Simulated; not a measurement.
# SmPd3B, PBE: a self-consistent calculation at fixed positions

Program: an electronic-structure code (development build), plane waves with its own PAW datasets. The cell is a known structure type with other elements put in, then strained and with its atoms displaced. It was generated, and needn't be a real material.

## Input

Lengths are in Å, energies in eV and positions fractional. Keys for the starting density, mixing and convergence are left out.

```yaml
crystal:
  lattice:
    - [4.212393, 0.063178, -0.072482]
    - [0.063178, 4.132572, 0.042435]
    - [-0.072482, 0.042435, 4.167017]
  atoms:
    - { symbol: Sm, position: [0.993473, 0.993822, 0.004766] }
    - { symbol: Pd, position: [0.013418, 0.537196, 0.534806] }
    - { symbol: Pd, position: [0.509158, 0.002455, 0.536795] }
    - { symbol: Pd, position: [0.531632, 0.489965, 0.95947] }
    - { symbol: B, position: [0.461405, 0.516877, 0.489129] }
kpoints:
  mp_grid: { grid: [4, 4, 4], shift: [0.0, 0.0, 0.0] }
magnetization:
  spin_polarized: false
scf:
  occupations: { method: fermi_dirac }
  lower_state_search: "off"
hamiltonian:
  pseudopotentials: { kind: paw }
  xc: pbe
basis:
  ecutwfc: 420
```

## Result

- Free energy: -29316.0098 eV per cell, -5863.2020 eV per atom (its zero depends on the PAW datasets)
- Energy extrapolated to zero smearing: -29315.5985 eV per cell
- Valence electrons: 73
- k-points at the start of the run: 36
- Spin: not polarised

Electrons near each atom are the smooth valence density's integral over a sphere (radii in Å: Sm 1.40, Pd 1.40, B 1.15). The spheres may overlap, only waves up to 11 Å⁻¹ are summed, and the values aren't ionic charges.

| Atom | Electrons |
|---|---|
| Sm 1 | 13.90 |
| Pd 2 | 17.74 |
| Pd 3 | 17.70 |
| Pd 4 | 17.72 |
| B 5 | 3.51 |

Long-wave Fourier components of the smooth valence density, as its integral over the cell times exp(-iG·r), in electrons:

| h k l | d, Å | Re | Im |
|---|---|---|---|
| 1 0 0 | 4.209 | -4.66 | 2.40 |
| 0 0 1 | 4.165 | -4.69 | 9.46 |
| 0 1 0 | 4.130 | -4.52 | 2.83 |
| 1 0 -1 | 3.014 | -0.55 | 6.48 |
| 1 1 0 | 2.994 | -1.15 | 3.84 |
| 0 1 1 | 2.964 | -1.88 | -5.81 |
| 1 0 1 | 2.910 | -1.67 | 0.07 |
| 1 -1 0 | 2.904 | -2.01 | -3.64 |
| 0 1 -1 | 2.902 | -1.24 | -0.10 |
| 1 1 -1 | 2.442 | 33.7 | -2.45 |
| 1 -1 -1 | 2.427 | 32.4 | 0.41 |
| 1 1 1 | 2.420 | 32.5 | -6.41 |
| 1 -1 1 | 2.339 | 32.7 | -3.69 |
| 2 0 0 | 2.104 | 29.0 | -4.58 |

This state isn't known to be the ground state.
